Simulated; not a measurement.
# AuCl2, PBE: a self-consistent calculation at fixed positions

Program: an electronic-structure code (development build), plane waves with its own PAW datasets. The cell is a known structure type with other elements put in, at an estimated volume. It was generated, and needn't be a real material.

## Input

Lengths are in Å, energies in eV and positions fractional. Keys for the starting density, mixing and convergence are left out.

```yaml
crystal:
  lattice:
    - [3.725432, 0.0, 0.0]
    - [-1.862716, 3.226322, 0.0]
    - [0.0, 0.0, 6.121052]
  atoms:
    - { symbol: Au, position: [0.0, 0.0, 0.0] }
    - { symbol: Cl, position: [0.33333, 0.66667, 0.25] }
    - { symbol: Cl, position: [0.66667, 0.33333, 0.75] }
kpoints:
  mp_grid: { grid: [6, 6, 3], shift: [0.0, 0.0, 0.0] }
magnetization:
  spin_polarized: false
scf:
  occupations: { method: fermi_dirac }
  lower_state_search: "off"
hamiltonian:
  pseudopotentials: { kind: paw }
  xc: pbe
basis:
  ecutwfc: 420
```

## Result

- Free energy: -15308.3849 eV per cell, -5102.7950 eV per atom (its zero depends on the PAW datasets)
- Energy extrapolated to zero smearing: -15308.2975 eV per cell
- Valence electrons: 33
- k-points at the start of the run: 17
- Spin: not polarised

Electrons near each atom are the smooth valence density's integral over a sphere (radii in Å: Au 1.40, Cl 1.28). The spheres may overlap, only waves up to 11 Å⁻¹ are summed, and the values aren't ionic charges.

| Atom | Electrons |
|---|---|
| Au 1 | 17.61 |
| Cl 2 | 6.12 |
| Cl 3 | 6.12 |

Long-wave Fourier components of the smooth valence density, as the integral over the cell of the density times exp(-iG·r), in electrons:

| h k l | d, Å | Re | Im |
|---|---|---|---|
| 0 0 1 | 6.121 | 16.6 | 0.00 |
| 0 1 0 | 3.226 | 8.58 | 0.00 |
| 1 0 0 | 3.226 | 8.58 | 0.00 |
| 1 -1 0 | 3.226 | 8.58 | 0.00 |
| 0 0 2 | 3.061 | 4.79 | 0.00 |
| 0 1 1 | 2.854 | 16.7 | 0.00 |
| 0 1 -1 | 2.854 | 5.60 | 0.00 |
| 1 0 1 | 2.854 | 5.60 | 0.00 |
| 1 0 -1 | 2.854 | 16.7 | 0.00 |
| 1 -1 1 | 2.854 | 16.7 | 0.00 |
| 1 -1 -1 | 2.854 | 5.60 | 0.00 |
| 0 1 2 | 2.220 | 10.3 | 0.00 |
| 0 1 -2 | 2.220 | 10.2 | 0.00 |
| 1 0 2 | 2.220 | 10.2 | 0.00 |

This state isn't known to be the ground state.
